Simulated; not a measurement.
# Rh3Li2O4Hg2, a composed functional: a self-consistent calculation at fixed positions

Program: an electronic-structure code (development build), plane waves with its own PAW datasets. The cell is a stack of two films. It was generated, and needn't be a real material.

## Input

Lengths are in Å, energies in eV and positions fractional. Keys for the starting density, mixing and convergence are left out.

```yaml
crystal:
  lattice:
    - [3.079202, 0.03089, -0.000563]
    - [0.820847, 4.697877, 0.00478]
    - [-0.00192, 0.010751, 10.036045]
  atoms:
    - { symbol: Rh, position: [0.082673, 0.33361, 0.031037], spin: 1.0 }
    - { symbol: Rh, position: [0.636236, 0.245571, 0.295407], spin: 1.0 }
    - { symbol: Li, position: [0.363482, 0.793573, 0.161338] }
    - { symbol: Li, position: [0.926205, 0.686421, 0.418601] }
    - { symbol: O, position: [0.731804, 0.065194, 0.096868] }
    - { symbol: O, position: [0.284753, 0.95735, 0.356313] }
    - { symbol: O, position: [0.989307, 0.513572, 0.226444] }
    - { symbol: O, position: [0.53981, 0.426291, 0.486056] }
    - { symbol: Rh, position: [0.393124, 0.596216, 0.852783], spin: 1.0 }
    - { symbol: Hg, position: [0.884917, 0.587719, 0.63179] }
    - { symbol: Hg, position: [0.895211, 0.083759, 0.849763] }
kpoints:
  mp_grid: { grid: [6, 4, 2], shift: [0.0, 0.0, 0.5] }
magnetization:
  spin_polarized: true
scf:
  occupations: { method: fermi_dirac, width: 0.1379 }
hamiltonian:
  pseudopotentials: { kind: paw }
  xc: { exchange: { rpw86: 0.42, b88: 0.58 }, correlation: pbesol }
basis:
  ecutwfc: 420
```

## Result

- Free energy: -49788.5064 eV per cell, -4526.2279 eV per atom (its zero depends on the PAW datasets)
- Energy extrapolated to zero smearing: -49788.2952 eV per cell
- Valence electrons: 121
- k-points at the start of the run: 24
- Spin: collinear, with every site's spin moment under 0.01 μB

Electrons near each atom are the smooth valence density's integral over a sphere (radii in Å: Rh 1.40, Li 1.40, O 0.95, Hg 1.40). The spheres may overlap, only waves up to 11 Å⁻¹ are summed, and the values aren't ionic charges.

| Atom | Electrons |
|---|---|
| Rh 1 | 16.64 |
| Rh 2 | 16.41 |
| Li 3 | 3.32 |
| Li 4 | 3.80 |
| O 5 | 5.66 |
| O 6 | 5.59 |
| O 7 | 5.66 |
| O 8 | 5.63 |
| Rh 9 | 16.35 |
| Hg 10 | 18.77 |
| Hg 11 | 18.92 |

Long-wave Fourier components of the smooth valence density, as its integral over the cell times exp(-iG·r), in electrons:

| h k l | d, Å | Re | Im |
|---|---|---|---|
| 0 0 1 | 10.036 | 14.6 | 5.75 |
| 0 0 2 | 5.018 | -8.23 | 14.8 |
| 0 1 0 | 4.689 | -18.1 | -15.6 |
| 0 1 1 | 4.252 | -8.21 | -21.8 |
| 0 1 -1 | 4.245 | 26.8 | -5.82 |
| 0 1 2 | 3.430 | 1.77 | 12.5 |
| 0 1 -2 | 3.423 | -13.0 | -19.2 |
| 0 0 3 | 3.345 | -0.28 | 12.0 |
| 1 0 0 | 3.028 | 12.3 | 12.8 |
| 1 0 -1 | 2.900 | 9.82 | -18.5 |
| 1 0 1 | 2.898 | 6.74 | 1.62 |
| 1 1 0 | 2.785 | 9.70 | 2.38 |
| 0 1 3 | 2.726 | -8.19 | -18.3 |
| 0 1 -3 | 2.721 | -3.73 | 2.39 |

This state isn't known to be the ground state.
